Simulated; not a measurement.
# Y2Se2, a composed functional: a self-consistent calculation at fixed positions

Program: an electronic-structure code (development build), plane waves with its own PAW datasets. The cell is a known structure type with other elements put in, then strained and with its atoms displaced. It was generated, and needn't be a real material.

## Input

Lengths are in Å, energies in eV and positions fractional. Keys for the starting density, mixing and convergence are left out.

```yaml
crystal:
  lattice:
    - [4.056149, 0.016094, -0.026251]
    - [0.016094, 4.042588, -0.014734]
    - [-0.04666, -0.02619, 7.229763]
  atoms:
    - { symbol: "Y", position: [0.997544, 0.509508, 0.172321] }
    - { symbol: "Y", position: [0.443942, 0.999122, 0.820769] }
    - { symbol: Se, position: [0.940552, 0.544179, 0.686219] }
    - { symbol: Se, position: [0.445886, 0.920352, 0.328199] }
kpoints:
  mp_grid: { grid: [5, 5, 3], shift: [0.0, 0.5, 0.5] }
magnetization:
  spin_polarized: false
scf:
  occupations: { method: fermi_dirac }
  lower_state_search: "off"
hamiltonian:
  pseudopotentials: { kind: paw }
  xc: { exchange: { rpw86: 0.33, b88: 0.67 }, correlation: pbesol }
basis:
  ecutwfc: 420
```

## Result

- Free energy: -18749.2691 eV per cell, -4687.3173 eV per atom (its zero depends on the PAW datasets)
- Energy extrapolated to zero smearing: -18749.1987 eV per cell
- Valence electrons: 54
- k-points at the start of the run: 38
- Spin: not polarised

Electrons near each atom are the smooth valence density's integral over a sphere (radii in Å: Y 1.40, Se 1.40). The spheres may overlap, only waves up to 11 Å⁻¹ are summed, and the values aren't ionic charges.

| Atom | Electrons |
|---|---|
| Y 1 | 8.79 |
| Y 2 | 8.78 |
| Se 3 | 14.99 |
| Se 4 | 15.00 |

Long-wave Fourier components of the smooth valence density, as its integral over the cell times exp(-iG·r), in electrons:

| h k l | d, Å | Re | Im |
|---|---|---|---|
| 0 0 1 | 7.229 | -4.39 | 0.77 |
| 1 0 0 | 4.056 | 0.28 | -1.90 |
| 0 1 0 | 4.042 | -1.07 | 10.2 |
| 0 0 2 | 3.615 | -22.7 | 1.08 |
| 1 0 -1 | 3.557 | 7.04 | -10.4 |
| 0 1 -1 | 3.539 | -3.08 | 5.19 |
| 1 0 1 | 3.518 | -4.23 | 9.01 |
| 0 1 1 | 3.518 | 1.66 | -12.8 |
| 1 1 0 | 2.874 | -27.0 | -10.4 |
| 1 -1 0 | 2.852 | -28.2 | -6.70 |
| 1 0 -2 | 2.716 | -7.91 | 22.3 |
| 0 1 -2 | 2.704 | 3.37 | -26.8 |
| 0 1 2 | 2.685 | -0.32 | 16.8 |
| 1 1 -1 | 2.684 | 7.20 | 6.45 |

This state isn't known to be the ground state.
